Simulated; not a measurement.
# Tl4Zr2S6, a composed functional: a self-consistent calculation at fixed positions

Program: an electronic-structure code (development build), plane waves with its own PAW datasets. The cell is a slab in vacuum. It was generated, and needn't be a real material.

## Input

Lengths are in Å, energies in eV and positions fractional. Keys for the starting density, mixing and convergence are left out.

```yaml
crystal:
  lattice:
    - [3.650119, 0.0, 0.0]
    - [0.01941, -9.836239, 0.0]
    - [0.0, 0.0, 16.351718]
  atoms:
    - { symbol: Tl, position: [0.197943, 0.350818, 0.239039] }
    - { symbol: Tl, position: [0.741916, 0.671673, 0.161616] }
    - { symbol: Tl, position: [0.311281, 0.05267, 0.084339] }
    - { symbol: Tl, position: [0.772957, 0.05041, 0.334725] }
    - { symbol: Zr, position: [0.290695, 0.74207, 0.396622] }
    - { symbol: Zr, position: [0.742316, 0.330352, 0.011795] }
    - { symbol: S, position: [0.289436, 0.85167, 0.260269] }
    - { symbol: S, position: [0.811613, 0.188075, 0.14501] }
    - { symbol: S, position: [0.310323, 0.254374, 0.427387] }
    - { symbol: S, position: [0.738163, 0.861902, 0.477509] }
    - { symbol: S, position: [0.216141, 0.493898, 0.057606] }
    - { symbol: S, position: [0.818986, 0.552691, 0.355035] }
kpoints:
  mp_grid: { grid: [5, 2, 1], shift: [0.5, 0.0, 0.0] }
magnetization:
  spin_polarized: false
scf:
  occupations: { method: methfessel_paxton, width: 0.0154 }
  lower_state_search: "off"
hamiltonian:
  pseudopotentials: { kind: paw }
  xc: { exchange: { rpbe: 0.74, pbe: 0.26 }, correlation: pbe }
basis:
  ecutwfc: 420
```

## Result

- Free energy: -59629.7015 eV per cell, -4969.1418 eV per atom (its zero depends on the PAW datasets)
- Energy extrapolated to zero smearing: -59629.7013 eV per cell
- Valence electrons: 112
- k-points at the start of the run: 6
- Spin: not polarised

Electrons near each atom are the smooth valence density's integral over a sphere (radii in Å: Tl 1.40, Zr 1.40, S 1.32). The spheres may overlap, only waves up to 11 Å⁻¹ are summed, and the values aren't ionic charges.

| Atom | Electrons |
|---|---|
| Tl 1 | 11.22 |
| Tl 2 | 11.17 |
| Tl 3 | 11.41 |
| Tl 4 | 11.19 |
| Zr 5 | 9.95 |
| Zr 6 | 9.92 |
| S 7 | 5.30 |
| S 8 | 5.51 |
| S 9 | 4.89 |
| S 10 | 5.33 |
| S 11 | 5.32 |
| S 12 | 5.22 |

Long-wave Fourier components of the smooth valence density, as the integral over the cell of the density times exp(-iG·r), in electrons:

| h k l | d, Å | Re | Im |
|---|---|---|---|
| 0 0 1 | 16.352 | 8.22 | -69.2 |
| 0 1 0 | 9.836 | 2.32 | -5.79 |
| 0 1 1 | 8.429 | -8.53 | -20.3 |
| 0 1 -1 | 8.429 | -8.24 | -16.1 |
| 0 0 2 | 8.176 | 1.19 | -0.67 |
| 0 1 2 | 6.287 | -6.37 | -0.56 |
| 0 1 -2 | 6.287 | 8.38 | -8.29 |
| 0 0 3 | 5.451 | 8.34 | -22.1 |
| 0 2 0 | 4.918 | -7.57 | -0.74 |
| 0 1 3 | 4.768 | 4.98 | -17.6 |
| 0 1 -3 | 4.768 | -2.66 | -3.78 |
| 0 2 1 | 4.710 | 1.60 | 1.13 |
| 0 2 -1 | 4.710 | 11.6 | -6.44 |
| 0 2 2 | 4.214 | -6.08 | 0.61 |

This state isn't known to be the ground state.
